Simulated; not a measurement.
# F6CsBr, PBE: a self-consistent calculation at fixed positions

Program: an electronic-structure code (development build), plane waves with its own PAW datasets. The cell is strained, with displaced atoms. It was generated, and needn't be a real material.

## Input

Lengths are in Å, energies in eV and positions fractional. Keys for the starting density, mixing and convergence are left out.

```yaml
crystal:
  lattice:
    - [5.236325, 0.015162, 0.019678]
    - [-0.577791, 5.225069, -0.032779]
    - [-0.575387, -0.699351, 5.169396]
  atoms:
    - { symbol: F, position: [0.085288, 0.814728, 0.704541] }
    - { symbol: F, position: [0.708291, 0.085873, 0.805979] }
    - { symbol: F, position: [0.813452, 0.698885, 0.100271] }
    - { symbol: F, position: [0.910493, 0.190227, 0.294585] }
    - { symbol: F, position: [0.295541, 0.936063, 0.210335] }
    - { symbol: F, position: [0.183579, 0.270364, 0.909417] }
    - { symbol: Cs, position: [0.490791, 0.493535, 0.49017] }
    - { symbol: Br, position: [0.004062, 0.995816, 0.009737] }
kpoints:
  mp_grid: { grid: [4, 4, 4], shift: [0.5, 0.0, 0.5] }
magnetization:
  spin_polarized: false
scf:
  occupations: { method: methfessel_paxton, width: 0.2029 }
  lower_state_search: "off"
hamiltonian:
  pseudopotentials: { kind: paw }
  xc: pbe
basis:
  ecutwfc: 420
```

## Result

- Free energy: -13299.5089 eV per cell, -1662.4386 eV per atom (its zero depends on the PAW datasets)
- Energy extrapolated to zero smearing: -13299.5089 eV per cell
- Valence electrons: 58
- k-points at the start of the run: 32
- Spin: not polarised

Electrons near each atom are the smooth valence density's integral over a sphere (radii in Å: F 0.96, Cs 1.40, Br 1.40). The spheres may overlap, only waves up to 11 Å⁻¹ are summed, and the values aren't ionic charges.

| Atom | Electrons |
|---|---|
| F 1 | 6.67 |
| F 2 | 6.65 |
| F 3 | 6.67 |
| F 4 | 6.68 |
| F 5 | 6.68 |
| F 6 | 6.70 |
| Cs 7 | 6.69 |
| Br 8 | 7.43 |

Long-wave Fourier components of the smooth valence density, as its integral over the cell times exp(-iG·r), in electrons:

| h k l | d, Å | Re | Im |
|---|---|---|---|
| 0 1 0 | 5.176 | 12.2 | -1.24 |
| 1 0 0 | 5.168 | 11.3 | -0.14 |
| 0 0 1 | 5.167 | 9.54 | -1.15 |
| 0 1 -1 | 3.942 | 6.68 | -1.08 |
| 1 -1 0 | 3.903 | 7.63 | -1.49 |
| 1 0 -1 | 3.899 | 6.91 | 0.38 |
| 1 1 0 | 3.452 | 7.06 | -0.98 |
| 1 0 1 | 3.450 | 8.02 | 0.83 |
| 0 1 1 | 3.426 | 7.43 | -0.20 |
| 1 -1 1 | 3.135 | 3.84 | -0.75 |
| 1 1 -1 | 3.134 | 3.97 | -1.71 |
| 1 -1 -1 | 3.095 | 5.77 | -0.10 |
| 1 1 1 | 2.664 | -24.4 | 0.19 |
| 0 2 0 | 2.588 | -6.24 | -2.05 |

This state isn't known to be the ground state.
